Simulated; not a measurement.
# Cd4O6Be4, r2SCAN: a self-consistent calculation at fixed positions

Program: an electronic-structure code (development build), plane waves with its own PAW datasets. The cell is a known structure type with other elements put in, at an estimated volume. It was generated, and needn't be a real material.

## Input

Lengths are in Å, energies in eV and positions fractional. Keys for the starting density, mixing and convergence are left out.

```yaml
crystal:
  lattice:
    - [5.397515, 0.0, 0.0]
    - [0.0, 5.6549, 0.0]
    - [-2.428428, 0.0, 4.979021]
  atoms:
    - { symbol: Cd, position: [0.33, 0.1243, 0.0676] }
    - { symbol: Cd, position: [0.67, 0.6243, 0.4324] }
    - { symbol: Cd, position: [0.67, 0.8757, 0.9324] }
    - { symbol: Cd, position: [0.33, 0.3757, 0.5676] }
    - { symbol: O, position: [0.3984, 0.3856, 0.2673] }
    - { symbol: O, position: [0.6016, 0.8856, 0.2327] }
    - { symbol: O, position: [0.6016, 0.6144, 0.7327] }
    - { symbol: O, position: [0.3984, 0.1144, 0.7673] }
    - { symbol: Be, position: [0.1809, 0.8502, 0.4224] }
    - { symbol: Be, position: [0.8191, 0.3502, 0.0776] }
    - { symbol: Be, position: [0.8191, 0.1498, 0.5776] }
    - { symbol: Be, position: [0.1809, 0.6498, 0.9224] }
    - { symbol: O, position: [0.0, 0.0, 0.0] }
    - { symbol: O, position: [0.0, 0.5, 0.5] }
kpoints:
  mp_grid: { grid: [4, 3, 4], shift: [0.0, 0.5, 0.5] }
magnetization:
  spin_polarized: false
scf:
  occupations: { method: fermi_dirac }
  lower_state_search: "off"
hamiltonian:
  pseudopotentials: { kind: paw }
  xc: r2scan
basis:
  ecutwfc: 500
```

## Result

- Free energy: -36825.2646 eV per cell, -2630.3760 eV per atom (its zero depends on the PAW datasets)
- Energy extrapolated to zero smearing: -36825.2188 eV per cell
- Valence electrons: 124
- k-points at the start of the run: 16
- Spin: not polarised

Electrons near each atom are the smooth valence density's integral over a sphere (radii in Å: Cd 1.40, O 0.95, Be 1.31). The spheres may overlap, only waves up to 11 Å⁻¹ are summed, and the values aren't ionic charges.

| Atom | Electrons |
|---|---|
| Cd 1 | 20.75 |
| Cd 2 | 20.75 |
| Cd 3 | 20.75 |
| Cd 4 | 20.75 |
| O 5 | 6.04 |
| O 6 | 6.04 |
| O 7 | 6.04 |
| O 8 | 6.04 |
| Be 9 | 1.24 |
| Be 10 | 1.24 |
| Be 11 | 1.24 |
| Be 12 | 1.24 |
| O 13 | 5.92 |
| O 14 | 5.92 |

Long-wave Fourier components of the smooth valence density, as its integral over the cell times exp(-iG·r), in electrons:

| h k l | d, Å | Re | Im |
|---|---|---|---|
| 1 0 0 | 4.851 | -37.3 | 0.00 |
| 0 1 1 | 3.737 | 49.7 | 0.00 |
| 0 1 -1 | 3.737 | 49.7 | 0.00 |
| 1 1 0 | 3.682 | -43.2 | 0.00 |
| 1 -1 0 | 3.682 | 43.2 | 0.00 |
| 1 1 -1 | 3.585 | -3.71 | 0.00 |
| 1 -1 -1 | 3.585 | -3.71 | 0.00 |
| 0 2 0 | 2.827 | 11.0 | 0.00 |
| 1 0 -2 | 2.760 | 36.8 | 0.00 |
| 1 1 1 | 2.579 | -13.5 | 0.00 |
| 1 -1 1 | 2.579 | -13.5 | 0.00 |
| 0 0 2 | 2.490 | 23.6 | 0.00 |
| 1 1 -2 | 2.481 | -22.8 | 0.00 |
| 1 -1 -2 | 2.481 | 22.8 | 0.00 |

This state isn't known to be the ground state.
